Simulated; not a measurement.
# In2Co3S2, PBE: a self-consistent calculation at fixed positions

Program: an electronic-structure code (development build), plane waves with its own PAW datasets. The cell is disordered. It was generated, and needn't be a real material.

## Input

Lengths are in Å, energies in eV and positions fractional. Keys for the starting density, mixing and convergence are left out.

```yaml
crystal:
  lattice:
    - [4.866157, 0.330194, -0.321627]
    - [-0.070351, 5.856385, -0.416589]
    - [-1.459103, -0.729174, 4.599111]
  atoms:
    - { symbol: In, position: [0.622392, 0.525439, 0.294439] }
    - { symbol: Co, position: [0.137289, 0.313752, 0.301208] }
    - { symbol: Co, position: [0.271954, 0.193594, 0.82108] }
    - { symbol: Co, position: [0.577175, 0.828921, 0.921999] }
    - { symbol: S, position: [0.343421, 0.910557, 0.393692] }
    - { symbol: S, position: [0.765505, 0.111359, 0.422896] }
    - { symbol: In, position: [0.068536, 0.632529, 0.876629] }
kpoints:
  mp_grid: { grid: [4, 3, 4], shift: [0.5, 0.5, 0.5] }
magnetization:
  spin_polarized: false
scf:
  occupations: { method: fermi_dirac }
  lower_state_search: "off"
hamiltonian:
  pseudopotentials: { kind: paw }
  xc: pbe
basis:
  ecutwfc: 420
```

## Result

- Free energy: -28373.8187 eV per cell, -4053.4027 eV per atom (its zero depends on the PAW datasets)
- Energy extrapolated to zero smearing: -28373.6100 eV per cell
- Valence electrons: 89
- k-points at the start of the run: 24
- Spin: not polarised

Electrons near each atom are the smooth valence density's integral over a sphere (radii in Å: In 1.40, Co 1.39, S 1.32). The spheres may overlap, only waves up to 11 Å⁻¹ are summed, and the values aren't ionic charges.

| Atom | Electrons |
|---|---|
| In 1 | 11.59 |
| Co 2 | 16.36 |
| Co 3 | 16.41 |
| Co 4 | 16.40 |
| S 5 | 5.33 |
| S 6 | 5.26 |
| In 7 | 11.55 |

Long-wave Fourier components of the smooth valence density, as its integral over the cell times exp(-iG·r), in electrons:

| h k l | d, Å | Re | Im |
|---|---|---|---|
| 0 1 0 | 5.737 | -3.78 | -5.91 |
| 1 0 0 | 4.540 | -5.42 | -15.5 |
| 0 0 1 | 4.438 | 12.2 | -0.73 |
| 1 0 -1 | 3.986 | -13.7 | 0.84 |
| 0 1 -1 | 3.920 | 12.4 | 0.39 |
| 1 -1 0 | 3.596 | 12.2 | 12.5 |
| 1 1 -1 | 3.562 | -5.89 | 14.4 |
| 1 1 0 | 3.526 | -32.6 | -14.2 |
| 0 1 1 | 3.206 | -5.03 | 26.0 |
| 1 -1 -1 | 3.045 | -8.97 | 7.15 |
| 0 2 0 | 2.868 | -17.0 | 1.50 |
| 1 0 1 | 2.716 | -0.03 | -5.25 |
| 0 2 -1 | 2.671 | -23.3 | 9.45 |
| 1 -1 1 | 2.596 | 7.00 | -0.46 |

This state isn't known to be the ground state.
